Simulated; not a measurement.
# PdH, PBE: a self-consistent calculation at fixed positions

Program: an electronic-structure code (development build), plane waves with its own PAW datasets. The cell is strained, with displaced atoms. It was generated, and needn't be a real material.

## Input

Lengths are in Å, energies in eV and positions fractional. Keys for the starting density, mixing and convergence are left out.

```yaml
crystal:
  lattice:
    - [0.033333, 2.00991, 2.027582]
    - [1.930157, 0.026233, 2.034682]
    - [1.943935, 2.030789, 0.012454]
  atoms:
    - { symbol: Pd, position: [0.006175, 0.965025, 0.990735] }
    - { symbol: H, position: [0.497708, 0.509749, 0.500478] }
kpoints:
  mp_grid: { grid: [8, 8, 8], shift: [0.0, 0.0, 0.5] }
magnetization:
  spin_polarized: false
scf:
  occupations: { method: fermi_dirac }
  lower_state_search: "off"
hamiltonian:
  pseudopotentials: { kind: paw }
  xc: pbe
basis:
  ecutwfc: 420
```

## Result

- Free energy: -6988.6676 eV per cell, -3494.3338 eV per atom (its zero depends on the PAW datasets)
- Energy extrapolated to zero smearing: -6988.6598 eV per cell
- Valence electrons: 19
- k-points at the start of the run: 256
- Spin: not polarised

Electrons near each atom are the smooth valence density's integral over a sphere (radii in Å: Pd 1.40, H 0.66). The spheres may overlap, only waves up to 11 Å⁻¹ are summed, and the values aren't ionic charges.

| Atom | Electrons |
|---|---|
| Pd 1 | 17.66 |
| H 2 | 0.66 |

Long-wave Fourier components of the smooth valence density, as the integral over the cell of the density times exp(-iG·r), in electrons:

| h k l | d, Å | Re | Im |
|---|---|---|---|
| 1 1 1 | 2.317 | 8.32 | 2.18 |
| 0 0 1 | 2.298 | 8.47 | 0.53 |
| 0 1 0 | 2.276 | 8.17 | 1.97 |
| 1 0 0 | 2.265 | 8.33 | -0.35 |
| 1 1 0 | 2.025 | 7.81 | 1.34 |
| 1 0 1 | 2.007 | 7.83 | 0.15 |
| 0 1 1 | 1.920 | 7.04 | 1.88 |
| 2 1 1 | 1.427 | 3.83 | 0.73 |
| 0 1 -1 | 1.424 | 3.82 | 0.58 |
| 1 1 2 | 1.404 | 3.57 | 1.02 |
| 1 2 1 | 1.400 | 3.33 | 1.53 |
| 1 0 -1 | 1.386 | 3.58 | -0.32 |
| 1 -1 0 | 1.371 | 3.37 | -0.82 |
| 2 2 1 | 1.221 | 1.88 | 0.91 |

This state isn't known to be the ground state.
